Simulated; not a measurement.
# Ge2Mn2Ca, a composed functional: a self-consistent calculation at fixed positions

Program: an electronic-structure code (development build), plane waves with its own PAW datasets. The cell is strained, with displaced atoms. It was generated, and needn't be a real material.

## Input

Lengths are in Å, energies in eV and positions fractional. Keys for the starting density, mixing and convergence are left out.

```yaml
crystal:
  lattice:
    - [-0.03318, 4.202533, 0.048081]
    - [4.201592, -0.03318, 0.126044]
    - [1.919775, 2.021952, -5.1534]
  atoms:
    - { symbol: Ge, position: [0.370834, 0.378315, 0.234574] }
    - { symbol: Ge, position: [0.612485, 0.620922, 0.768944] }
    - { symbol: Mn, position: [0.736087, 0.254909, 0.50559] }
    - { symbol: Mn, position: [0.241625, 0.732547, 0.510629] }
    - { symbol: Ca, position: [0.012679, 0.02131, 0.98811] }
kpoints:
  mp_grid: { grid: [5, 5, 4], shift: [0.5, 0.0, 0.0] }
magnetization:
  spin_polarized: false
scf:
  occupations: { method: fermi_dirac }
  lower_state_search: "off"
hamiltonian:
  pseudopotentials: { kind: paw }
  xc:
    exchange: { pbe: { weight: 1.0, kappa: 0.88, mu: 0.1282 } }
    correlation: pbesol
basis:
  ecutwfc: 420
```

## Result

- Free energy: -18049.7492 eV per cell, -3609.9498 eV per atom (its zero depends on the PAW datasets)
- Energy extrapolated to zero smearing: -18049.6035 eV per cell
- Valence electrons: 68
- k-points at the start of the run: 51
- Spin: not polarised

Electrons near each atom are the smooth valence density's integral over a sphere (radii in Å: Ge 1.40, Mn 1.40, Ca 1.40). The spheres may overlap, only waves up to 11 Å⁻¹ are summed, and the values aren't ionic charges.

| Atom | Electrons |
|---|---|
| Ge 1 | 13.19 |
| Ge 2 | 13.25 |
| Mn 3 | 14.47 |
| Mn 4 | 14.47 |
| Ca 5 | 8.46 |

Long-wave Fourier components of the smooth valence density, as its integral over the cell times exp(-iG·r), in electrons:

| h k l | d, Å | Re | Im |
|---|---|---|---|
| 0 0 1 | 5.232 | -15.8 | 1.91 |
| 0 1 0 | 3.979 | -11.0 | -1.03 |
| 1 0 0 | 3.932 | -9.64 | -1.42 |
| 1 0 1 | 3.867 | -9.18 | -0.72 |
| 0 1 1 | 3.814 | -8.72 | -0.28 |
| 1 -1 0 | 2.994 | 4.22 | 0.64 |
| 1 1 1 | 2.944 | 4.05 | -1.13 |
| 0 1 -1 | 2.767 | 18.1 | -0.77 |
| 1 0 -1 | 2.716 | 16.1 | -0.08 |
| 1 0 2 | 2.652 | 14.1 | 0.68 |
| 1 1 0 | 2.634 | 24.6 | 1.08 |
| 1 -1 1 | 2.629 | 25.6 | 0.32 |
| 0 0 2 | 2.616 | 6.16 | -0.81 |
| 0 1 2 | 2.604 | 14.1 | -0.08 |

This state isn't known to be the ground state.
